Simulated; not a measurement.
# Nd2Co2SiC, PBE: a self-consistent calculation at fixed positions

Program: an electronic-structure code (development build), plane waves with its own PAW datasets. The cell matches entry 4338729 of the Crystallography Open Database, at 0.993 times its volume per atom.

## Input

Lengths are in Å, energies in eV and positions fractional. Keys for the starting density, mixing and convergence are left out.

```yaml
crystal:
  lattice:
    - [-1.98413, 3.03954, 4.440601]
    - [3.96826, 0.0, 0.0]
    - [1.98413, 3.03954, -4.440601]
  atoms:
    - { symbol: Nd, position: [0.30941, 0.80941, 0.69059] }
    - { symbol: Nd, position: [0.69059, 0.19059, 0.30941] }
    - { symbol: Co, position: [0.7949, 0.5, 0.7949] }
    - { symbol: Co, position: [0.2051, 0.5, 0.2051] }
    - { symbol: Si, position: [0.0, 0.0, 0.0] }
    - { symbol: C, position: [0.5, 0.5, 0.5] }
kpoints:
  mp_grid: { grid: [4, 5, 4], shift: [0.5, 0.0, 0.5] }
magnetization:
  spin_polarized: false
scf:
  occupations: { method: fermi_dirac }
  lower_state_search: "off"
hamiltonian:
  pseudopotentials: { kind: paw }
  xc: pbe
basis:
  ecutwfc: 420
```

## Result

- Free energy: -25800.8428 eV per cell, -4300.1405 eV per atom (its zero depends on the PAW datasets)
- Energy extrapolated to zero smearing: -25800.2296 eV per cell
- Valence electrons: 70
- k-points at the start of the run: 26
- Spin: not polarised

Electrons near each atom are the smooth valence density's integral over a sphere (radii in Å: Nd 1.40, Co 1.39, Si 1.40, C 1.06). The spheres may overlap, only waves up to 11 Å⁻¹ are summed, and the values aren't ionic charges.

| Atom | Electrons |
|---|---|
| Nd 1 | 11.58 |
| Nd 2 | 11.58 |
| Co 3 | 17.24 |
| Co 4 | 17.24 |
| Si 5 | 3.52 |
| C 6 | 3.97 |

Long-wave Fourier components of the smooth valence density, as its integral over the cell times exp(-iG·r), in electrons:

| h k l | d, Å | Re | Im |
|---|---|---|---|
| 0 0 1 | 5.016 | 0.17 | 0.00 |
| 1 0 0 | 5.016 | 0.17 | 0.00 |
| 1 0 -1 | 4.441 | 21.0 | 0.00 |
| 0 1 0 | 3.623 | -22.8 | 0.00 |
| 1 -1 -1 | 3.623 | -22.8 | 0.00 |
| 0 1 1 | 3.323 | -18.1 | 0.00 |
| 1 -1 0 | 3.323 | -18.1 | 0.00 |
| 1 0 1 | 3.039 | -4.61 | 0.00 |
| 1 0 -2 | 2.662 | 15.2 | 0.00 |
| 2 0 -1 | 2.662 | 15.2 | 0.00 |
| 0 1 -1 | 2.660 | 4.34 | 0.00 |
| 1 1 0 | 2.660 | 4.34 | 0.00 |
| 1 -1 -2 | 2.660 | 4.34 | 0.00 |
| 2 -1 -1 | 2.660 | 4.34 | 0.00 |

This state isn't known to be the ground state.
